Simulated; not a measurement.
# Ba2H2Mg2, HSE06: a self-consistent calculation at fixed positions

Program: an electronic-structure code (development build), plane waves with its own PAW datasets. The cell is a known structure type with other elements put in, then strained and with its atoms displaced. It was generated, and needn't be a real material.

## Input

Lengths are in Å, energies in eV and positions fractional. Keys for the starting density, mixing and convergence are left out.

```yaml
crystal:
  lattice:
    - [4.318163, -0.215774, -0.040918]
    - [-0.215774, 4.24497, -0.053407]
    - [-0.066673, -0.087025, 6.851822]
  atoms:
    - { symbol: Ba, position: [0.967913, 0.483788, 0.191605] }
    - { symbol: Ba, position: [0.512744, 0.010104, 0.829321] }
    - { symbol: H, position: [0.000573, 0.001696, 0.016529] }
    - { symbol: H, position: [0.505469, 0.523108, 0.99453] }
    - { symbol: Mg, position: [0.067633, 0.528863, 0.695138] }
    - { symbol: Mg, position: [0.529904, 0.018793, 0.346277] }
kpoints:
  mp_grid: { grid: [3, 3, 2], shift: [0, 0, 0] }
magnetization:
  spin_polarized: false
scf:
  occupations: { method: fermi_dirac }
hamiltonian:
  pseudopotentials: { kind: paw }
  xc: hse06
basis:
  ecutwfc: 420
```

## Result

The hybrid ran on the mesh above. Its free energy and density were then corrected to a 4×4×3 mesh, by adding the change that a PBE run showed between the two meshes.

- Free energy: -15787.1159 eV per cell, -2631.1860 eV per atom (its zero depends on the PAW datasets)
- Valence electrons: 42
- k-points at the start of the run: 10
- Spin: not polarised

Electrons near each atom are the smooth valence density's integral over a sphere (radii in Å: Ba 1.40, H 0.66, Mg 1.40). The spheres may overlap, only waves up to 11 Å⁻¹ are summed, and the values aren't ionic charges.

| Atom | Electrons |
|---|---|
| Ba 1 | 7.51 |
| Ba 2 | 7.53 |
| H 3 | 0.66 |
| H 4 | 0.66 |
| Mg 5 | 8.95 |
| Mg 6 | 8.94 |

Long-wave Fourier components of the smooth valence density, as its integral over the cell times exp(-iG·r), in electrons:

| h k l | d, Å | Re | Im |
|---|---|---|---|
| 0 0 1 | 6.849 | 0.24 | 0.58 |
| 1 0 0 | 4.301 | -0.68 | -0.22 |
| 0 1 0 | 4.228 | 0.10 | -0.28 |
| 1 0 -1 | 3.678 | -3.36 | -3.49 |
| 0 1 -1 | 3.641 | 1.01 | 5.00 |
| 1 0 1 | 3.608 | 5.99 | 5.20 |
| 0 1 1 | 3.555 | -3.40 | -5.43 |
| 0 0 2 | 3.425 | -12.0 | 2.82 |
| 1 -1 0 | 3.180 | -20.1 | 2.04 |
| 1 -1 1 | 2.889 | 3.44 | -1.36 |
| 1 -1 -1 | 2.879 | 6.47 | -0.31 |
| 1 1 0 | 2.873 | -16.9 | 5.40 |
| 1 0 -2 | 2.707 | -0.17 | 15.5 |
| 0 1 -2 | 2.697 | 1.80 | -14.6 |

This state isn't known to be the ground state.
